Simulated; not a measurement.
# Sr2TiBrO2, a composed functional: a self-consistent calculation at fixed positions

Program: an electronic-structure code (development build), plane waves with its own PAW datasets. The cell is a known structure type with other elements put in, at an estimated volume. It was generated, and needn't be a real material.

## Input

Lengths are in Å, energies in eV and positions fractional. Keys for the starting density, mixing and convergence are left out.

```yaml
crystal:
  lattice:
    - [2.017971, 3.495226, 0.0]
    - [-2.017971, 3.495226, 0.0]
    - [-2.017971, 1.165072, 9.53302]
  atoms:
    - { symbol: Sr, position: [0.7467, 0.5066, 0.2401], spin: 0.0 }
    - { symbol: Sr, position: [0.2533, 0.4934, 0.7599], spin: 0.0 }
    - { symbol: Ti, position: [0.5, 0.0, 0.5], spin: 1.0 }
    - { symbol: Br, position: [0.0, 0.0, 0.0], spin: 0.0 }
    - { symbol: O, position: [0.436, 0.128, 0.308], spin: 0.0 }
    - { symbol: O, position: [0.564, 0.872, 0.692], spin: 0.0 }
kpoints:
  mp_grid: { grid: [5, 5, 2], shift: [0, 0, 0] }
magnetization:
  spin_polarized: true
scf:
  occupations: { method: methfessel_paxton, width: 0.05 }
hamiltonian:
  pseudopotentials: { kind: paw }
  xc:
    exchange: pbe
    correlation: pbe
    exx: [{ coeff: 0.395, omega: 0.883 }, { coeff: 0.133 }]
basis:
  ecutwfc: 420
```

## Result

- Free energy: -13523.2741 eV per cell, -2253.8790 eV per atom (its zero depends on the PAW datasets)
- Energy extrapolated to zero smearing: -13523.2741 eV per cell
- Valence electrons: 51
- k-points at the start of the run: 18
- Spin: collinear
- Total spin moment of the cell: about 1.3 μB

Electrons near each atom are the smooth valence density's integral over a sphere (radii in Å: Sr 1.40, Ti 1.40, Br 1.40, O 0.95). The spheres may overlap, only waves up to 11 Å⁻¹ are summed, and the values aren't ionic charges. The spin moments are the program's own, from other spheres that don't overlap.

| Atom | Electrons | Spin moment, μB |
|---|---|---|
| Sr 1 | 8.11 | 0.01 |
| Sr 2 | 8.11 | 0.01 |
| Ti 3 | 11.44 | 0.60 |
| Br 4 | 6.16 | 0.00 |
| O 5 | 5.79 | -0.01 |
| O 6 | 5.79 | -0.01 |

Long-wave Fourier components of the smooth valence density, as its integral over the cell times exp(-iG·r), in electrons:

| h k l | d, Å | Re | Im |
|---|---|---|---|
| 0 0 1 | 9.533 | -7.98 | 0.00 |
| 0 0 2 | 4.766 | -7.41 | 0.00 |
| 1 0 0 | 3.469 | -13.7 | 0.00 |
| 0 1 1 | 3.469 | -13.8 | 0.00 |
| 1 1 0 | 3.469 | -13.7 | 0.00 |
| 0 1 0 | 3.395 | 7.58 | 0.00 |
| 1 0 -1 | 3.395 | 7.52 | 0.00 |
| 1 1 1 | 3.395 | 7.52 | 0.00 |
| 0 0 3 | 3.178 | 2.15 | 0.00 |
| 1 0 1 | 3.140 | 19.9 | 0.00 |
| 0 1 2 | 3.140 | 20.0 | 0.00 |
| 1 1 -1 | 3.140 | 19.9 | 0.00 |
| 0 1 -1 | 2.982 | -1.27 | 0.00 |
| 1 0 -2 | 2.982 | -1.23 | 0.00 |

This state isn't known to be the ground state.
